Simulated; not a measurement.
# GeS4SrLi2, a composed functional: a self-consistent calculation at fixed positions

Program: an electronic-structure code (development build), plane waves with its own PAW datasets. The cell matches entry 1550651 of the Crystallography Open Database, at 0.986 times its volume per atom.

## Input

Lengths are in Å, energies in eV and positions fractional. Keys for the starting density, mixing and convergence are left out.

```yaml
crystal:
  lattice:
    - [-3.256108, 3.256108, 3.857856]
    - [3.256108, -3.256108, 3.857856]
    - [3.256108, 3.256108, -3.857856]
  atoms:
    - { symbol: Ge, position: [0.5, 0.5, 0.0] }
    - { symbol: S, position: [0.14205, 0.53335, 0.0] }
    - { symbol: S, position: [0.46665, 0.46665, 0.6087] }
    - { symbol: S, position: [0.53335, 0.14205, 0.0] }
    - { symbol: S, position: [0.85795, 0.85795, 0.3913] }
    - { symbol: Sr, position: [0.0, 0.0, 0.0] }
    - { symbol: Li, position: [0.75, 0.25, 0.5] }
    - { symbol: Li, position: [0.25, 0.75, 0.5] }
kpoints:
  mp_grid: { grid: [4, 4, 4], shift: [0.5, 0.5, 0.5] }
magnetization:
  spin_polarized: false
scf:
  occupations: { method: cold, width: 0.065 }
  lower_state_search: "off"
hamiltonian:
  pseudopotentials: { kind: paw }
  xc:
    exchange: { pbe: { weight: 1.0, kappa: 0.559, mu: 0.1256 } }
    correlation: pbesol
basis:
  ecutwfc: 420
```

## Result

- Free energy: -11697.6301 eV per cell, -1462.2038 eV per atom (its zero depends on the PAW datasets)
- Energy extrapolated to zero smearing: -11697.6301 eV per cell
- Valence electrons: 54
- k-points at the start of the run: 11
- Spin: not polarised

Electrons near each atom are the smooth valence density's integral over a sphere (radii in Å: Ge 1.40, S 1.32, Sr 1.40, Li 1.40). The spheres may overlap, only waves up to 11 Å⁻¹ are summed, and the values aren't ionic charges.

| Atom | Electrons |
|---|---|
| Ge 1 | 13.52 |
| S 2 | 5.40 |
| S 3 | 5.40 |
| S 4 | 5.40 |
| S 5 | 5.40 |
| Sr 6 | 8.01 |
| Li 7 | 2.87 |
| Li 8 | 2.87 |

Long-wave Fourier components of the smooth valence density, as its integral over the cell times exp(-iG·r), in electrons:

| h k l | d, Å | Re | Im |
|---|---|---|---|
| 0 1 0 | 4.977 | -7.89 | 0.00 |
| 0 1 -1 | 4.977 | -7.89 | 0.00 |
| 1 0 0 | 4.977 | -7.89 | 0.00 |
| 1 0 -1 | 4.977 | -7.89 | 0.00 |
| 0 0 1 | 4.605 | 15.7 | 0.00 |
| 1 -1 0 | 4.605 | 15.7 | 0.00 |
| 1 1 -1 | 3.858 | 5.75 | 0.00 |
| 1 -1 1 | 3.256 | 9.49 | 0.00 |
| 1 -1 -1 | 3.256 | 9.49 | 0.00 |
| 0 2 -1 | 2.957 | 17.2 | -8.26 |
| 1 1 0 | 2.957 | 17.2 | 8.26 |
| 1 1 -2 | 2.957 | 17.2 | 8.26 |
| 2 0 -1 | 2.957 | 17.2 | -8.26 |
| 0 1 1 | 2.725 | -3.75 | -4.58 |

This state isn't known to be the ground state.
